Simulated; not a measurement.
# Ca2Ge6P5, r2SCAN: a self-consistent calculation at fixed positions

Program: an electronic-structure code (development build), plane waves with its own PAW datasets. The cell is a known structure type with other elements put in, at an estimated volume. It was generated, and needn't be a real material.

## Input

Lengths are in Å, energies in eV and positions fractional. Keys for the starting density, mixing and convergence are left out.

```yaml
crystal:
  lattice:
    - [0.0, 4.272852, 0.0]
    - [4.272852, 0.0, 0.0]
    - [2.136426, 2.136426, -12.793954]
  atoms:
    - { symbol: Ca, position: [0.35112, 0.35112, 0.29776] }
    - { symbol: Ca, position: [0.64888, 0.64888, 0.70224] }
    - { symbol: Ge, position: [0.05213, 0.55213, 0.89574] }
    - { symbol: Ge, position: [0.55213, 0.05213, 0.89574] }
    - { symbol: Ge, position: [0.94787, 0.44787, 0.10426] }
    - { symbol: Ge, position: [0.44787, 0.94787, 0.10426] }
    - { symbol: Ge, position: [0.75, 0.25, 0.5] }
    - { symbol: Ge, position: [0.25, 0.75, 0.5] }
    - { symbol: P, position: [0.5, 0.5, 0.0] }
    - { symbol: P, position: [0.10411, 0.10411, 0.79178] }
    - { symbol: P, position: [0.89589, 0.89589, 0.20822] }
    - { symbol: P, position: [0.19803, 0.19803, 0.60394] }
    - { symbol: P, position: [0.80197, 0.80197, 0.39606] }
kpoints:
  mp_grid: { grid: [4, 4, 2], shift: [0.0, 0.0, 0.0] }
magnetization:
  spin_polarized: false
scf:
  occupations: { method: gaussian, width: 0.0272 }
  lower_state_search: "off"
hamiltonian:
  pseudopotentials: { kind: paw }
  xc: r2scan
basis:
  ecutwfc: 500
```

## Result

- Free energy: -33252.5338 eV per cell, -2557.8872 eV per atom (its zero depends on the PAW datasets)
- Energy extrapolated to zero smearing: -33252.5294 eV per cell
- Valence electrons: 129
- k-points at the start of the run: 14
- Spin: not polarised

Electrons near each atom are the smooth valence density's integral over a sphere (radii in Å: Ca 1.40, Ge 1.40, P 1.39). The spheres may overlap, only waves up to 11 Å⁻¹ are summed, and the values aren't ionic charges.

| Atom | Electrons |
|---|---|
| Ca 1 | 8.43 |
| Ca 2 | 8.43 |
| Ge 3 | 13.11 |
| Ge 4 | 13.11 |
| Ge 5 | 13.11 |
| Ge 6 | 13.11 |
| Ge 7 | 13.06 |
| Ge 8 | 13.06 |
| P 9 | 4.92 |
| P 10 | 4.68 |
| P 11 | 4.68 |
| P 12 | 4.67 |
| P 13 | 4.67 |

Long-wave Fourier components of the smooth valence density, as its integral over the cell times exp(-iG·r), in electrons:

| h k l | d, Å | Re | Im |
|---|---|---|---|
| 0 0 1 | 12.794 | 10.0 | 0.00 |
| 0 0 2 | 6.397 | 23.7 | 0.00 |
| 0 0 3 | 4.265 | -28.1 | 0.00 |
| 0 1 0 | 4.215 | -4.74 | 0.00 |
| 0 1 1 | 4.215 | -4.75 | 0.00 |
| 1 0 0 | 4.215 | -4.74 | 0.00 |
| 1 0 1 | 4.215 | -4.75 | 0.00 |
| 0 1 2 | 3.820 | 3.37 | 0.00 |
| 0 1 -1 | 3.820 | 3.38 | 0.00 |
| 1 0 2 | 3.820 | 3.37 | 0.00 |
| 1 0 -1 | 3.820 | 3.38 | 0.00 |
| 0 1 3 | 3.280 | -1.64 | 0.00 |
| 0 1 -2 | 3.280 | -1.64 | 0.00 |
| 1 0 3 | 3.280 | -1.64 | 0.00 |

This state isn't known to be the ground state.
